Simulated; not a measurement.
# Cr2Ba2O6, r2SCAN +U: a self-consistent calculation at fixed positions

Program: an electronic-structure code (development build), plane waves with its own PAW datasets. The cell is a known structure type with other elements put in, at an estimated volume. It was generated, and needn't be a real material. It carries a charge of +1 e.

## Input

Lengths are in Å, energies in eV and positions fractional. Keys for the starting density, mixing and convergence are left out.

```yaml
crystal:
  lattice:
    - [4.06778513, 0.0, 4.06778513]
    - [0.0, 4.06778513, 0.0]
    - [4.06778513, 0.0, -4.06778513]
  atoms:
    - { symbol: Cr, position: [0.0, 0.0, 0.0] }
    - { symbol: Cr, position: [0.5, 0.0, 0.5] }
    - { symbol: Ba, position: [0.0, 0.5, 0.5] }
    - { symbol: Ba, position: [0.5, 0.5, 0.0] }
    - { symbol: O, position: [0.25, 0.0, 0.25] }
    - { symbol: O, position: [0.75, 0.0, 0.75] }
    - { symbol: O, position: [0.0, 0.5, 0.0] }
    - { symbol: O, position: [0.5, 0.5, 0.5] }
    - { symbol: O, position: [0.25, 0.0, 0.75] }
    - { symbol: O, position: [0.75, 0.0, 0.25] }
kpoints:
  mp_grid: { grid: [3, 5, 3], shift: [0.0, 0.0, 0.0] }
magnetization:
  spin_polarized: true
scf:
  occupations: { method: fermi_dirac }
hamiltonian:
  pseudopotentials: { kind: paw }
  xc: r2scan
  hubbard:
    projectors: all-electron-ortho-atomic
    sites: [{ species: Cr, l: d, u_eff: 4.2 }]
total_charge: 1
basis:
  ecutwfc: 500
```

## Result

- Free energy: -22118.4981 eV per cell, -2211.8498 eV per atom (its zero depends on the PAW datasets)
- Energy extrapolated to zero smearing: -22118.3508 eV per cell
- Valence electrons: 83
- k-points at the start of the run: 9
- Spin: collinear
- Total spin moment of the cell: about 3.0 μB

Electrons near each atom are the smooth valence density's integral over a sphere (radii in Å: Cr 1.40, Ba 1.40, O 0.95). The spheres may overlap, only waves up to 11 Å⁻¹ are summed, and the values aren't ionic charges. The spin moments are the program's own, from other spheres that don't overlap.

| Atom | Electrons | Spin moment, μB |
|---|---|---|
| Cr 1 | 13.50 | 2.42 |
| Cr 2 | 13.50 | 2.42 |
| Ba 3 | 7.34 | -0.01 |
| Ba 4 | 7.34 | -0.01 |
| O 5 | 5.59 | -0.43 |
| O 6 | 5.59 | -0.43 |
| O 7 | 5.59 | -0.42 |
| O 8 | 5.59 | -0.42 |
| O 9 | 5.59 | -0.43 |
| O 10 | 5.59 | -0.43 |

Long-wave Fourier components of the smooth valence density, as the integral over the cell of the density times exp(-iG·r), in electrons:

| h k l | d, Å | Re | Im |
|---|---|---|---|
| 0 1 0 | 4.068 | 21.1 | 0.00 |
| 1 0 1 | 4.068 | 21.1 | 0.00 |
| 1 0 -1 | 4.068 | 21.1 | 0.00 |
| 0 0 2 | 2.876 | 15.4 | 0.00 |
| 1 1 1 | 2.876 | 15.4 | 0.00 |
| 1 1 -1 | 2.876 | 15.4 | 0.00 |
| 1 -1 1 | 2.876 | 15.4 | 0.00 |
| 1 -1 -1 | 2.876 | 15.4 | 0.00 |
| 2 0 0 | 2.876 | 15.4 | 0.00 |
| 0 1 2 | 2.349 | -10.4 | 0.00 |
| 0 1 -2 | 2.349 | -10.4 | 0.00 |
| 2 1 0 | 2.349 | -10.4 | 0.00 |
| 2 -1 0 | 2.349 | -10.4 | 0.00 |
| 0 2 0 | 2.034 | 33.8 | 0.00 |

This state isn't known to be the ground state.
